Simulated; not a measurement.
# Te2CaZn2, revPBE: a self-consistent calculation at fixed positions

Program: an electronic-structure code (development build), plane waves with its own PAW datasets. The cell is a known structure type with other elements put in, at an estimated volume. It was generated, and needn't be a real material.

## Input

Lengths are in Å, energies in eV and positions fractional. Keys for the starting density, mixing and convergence are left out.

```yaml
crystal:
  lattice:
    - [4.481324, 0.0, 0.0]
    - [-2.240662, 3.880943, 0.0]
    - [0.0, 0.0, 7.547833]
  atoms:
    - { symbol: Te, position: [0.3333, 0.6667, 0.2583] }
    - { symbol: Te, position: [0.6667, 0.3333, 0.7417] }
    - { symbol: Ca, position: [0.0, 0.0, 0.0] }
    - { symbol: Zn, position: [0.3333, 0.6667, 0.6303] }
    - { symbol: Zn, position: [0.6667, 0.3333, 0.3697] }
kpoints:
  mp_grid: { grid: [5, 5, 3], shift: [0.0, 0.0, 0.0] }
magnetization:
  spin_polarized: false
scf:
  occupations: { method: fermi_dirac }
  lower_state_search: "off"
hamiltonian:
  pseudopotentials: { kind: paw }
  xc: revpbe
basis:
  ecutwfc: 420
```

## Result

- Free energy: -22439.9331 eV per cell, -4487.9866 eV per atom (its zero depends on the PAW datasets)
- Energy extrapolated to zero smearing: -22439.8758 eV per cell
- Valence electrons: 66
- k-points at the start of the run: 24
- Spin: not polarised

Electrons near each atom are the smooth valence density's integral over a sphere (radii in Å: Te 1.40, Ca 1.40, Zn 1.40). The spheres may overlap, only waves up to 11 Å⁻¹ are summed, and the values aren't ionic charges.

| Atom | Electrons |
|---|---|
| Te 1 | 14.21 |
| Te 2 | 14.21 |
| Ca 3 | 8.42 |
| Zn 4 | 11.21 |
| Zn 5 | 11.21 |

Long-wave Fourier components of the smooth valence density, as its integral over the cell times exp(-iG·r), in electrons:

| h k l | d, Å | Re | Im |
|---|---|---|---|
| 0 0 1 | 7.548 | -8.01 | 0.00 |
| 1 0 0 | 3.881 | -14.2 | 0.00 |
| 0 1 0 | 3.881 | -14.2 | 0.00 |
| 1 -1 0 | 3.881 | -14.2 | 0.00 |
| 0 0 2 | 3.774 | -16.9 | 0.00 |
| 0 1 1 | 3.451 | 19.6 | 0.00 |
| 0 1 -1 | 3.451 | 6.16 | 0.00 |
| 1 0 1 | 3.451 | 6.16 | 0.00 |
| 1 0 -1 | 3.451 | 19.6 | 0.00 |
| 1 -1 1 | 3.451 | 19.6 | 0.00 |
| 1 -1 -1 | 3.451 | 6.17 | 0.00 |
| 1 0 2 | 2.706 | 1.90 | 0.00 |
| 1 0 -2 | 2.706 | 26.3 | 0.00 |
| 0 1 2 | 2.706 | 26.3 | 0.00 |

This state isn't known to be the ground state.
